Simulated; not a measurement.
# In2Zr2S2, r2SCAN: a self-consistent calculation at fixed positions

Program: an electronic-structure code (development build), plane waves with its own PAW datasets. The cell is a known structure type with other elements put in, then strained and with its atoms displaced. It was generated, and needn't be a real material.

## Input

Lengths are in Å, energies in eV and positions fractional. Keys for the starting density, mixing and convergence are left out.

```yaml
crystal:
  lattice:
    - [3.714212, 0.043995, 0.052242]
    - [0.043995, 3.783694, 0.02978]
    - [0.115771, 0.065993, 8.379085]
  atoms:
    - { symbol: In, position: [0.980121, 0.996234, 0.005358] }
    - { symbol: In, position: [0.508179, 0.528824, 4.0e-06] }
    - { symbol: Zr, position: [0.005884, 0.514959, 0.272487] }
    - { symbol: Zr, position: [0.478277, 0.980979, 0.733434] }
    - { symbol: S, position: [0.016513, 0.503054, 0.624969] }
    - { symbol: S, position: [0.469745, 0.003579, 0.379867] }
kpoints:
  mp_grid: { grid: [5, 5, 2], shift: [0.5, 0.5, 0.0] }
magnetization:
  spin_polarized: false
scf:
  occupations: { method: fermi_dirac, width: 0.0316 }
  lower_state_search: "off"
hamiltonian:
  pseudopotentials: { kind: paw }
  xc: r2scan
basis:
  ecutwfc: 500
```

## Result

- Free energy: -21429.9517 eV per cell, -3571.6586 eV per atom (its zero depends on the PAW datasets)
- Energy extrapolated to zero smearing: -21429.9484 eV per cell
- Valence electrons: 62
- k-points at the start of the run: 26
- Spin: not polarised

Electrons near each atom are the smooth valence density's integral over a sphere (radii in Å: In 1.40, Zr 1.40, S 1.32). The spheres may overlap, only waves up to 11 Å⁻¹ are summed, and the values aren't ionic charges.

| Atom | Electrons |
|---|---|
| In 1 | 12.02 |
| In 2 | 12.02 |
| Zr 3 | 9.91 |
| Zr 4 | 9.92 |
| S 5 | 5.37 |
| S 6 | 5.37 |

Long-wave Fourier components of the smooth valence density, as its integral over the cell times exp(-iG·r), in electrons:

| h k l | d, Å | Re | Im |
|---|---|---|---|
| 0 0 1 | 8.376 | 13.6 | -0.24 |
| 0 0 2 | 4.188 | 3.90 | -0.08 |
| 0 1 0 | 3.783 | 0.13 | 3.44 |
| 1 0 0 | 3.712 | 0.05 | -0.76 |
| 0 1 1 | 3.467 | 0.04 | 10.2 |
| 1 0 1 | 3.429 | 0.25 | -6.85 |
| 0 1 -1 | 3.428 | 0.58 | -6.95 |
| 1 0 -1 | 3.360 | -0.79 | 11.3 |
| 0 1 2 | 2.829 | 0.26 | 2.07 |
| 1 0 2 | 2.817 | 0.02 | -0.46 |
| 0 0 3 | 2.792 | 20.7 | -1.05 |
| 0 1 -2 | 2.786 | 0.07 | -1.33 |
| 1 0 -2 | 2.741 | -0.31 | 4.52 |
| 1 1 0 | 2.681 | -0.80 | -1.29 |

This state isn't known to be the ground state.
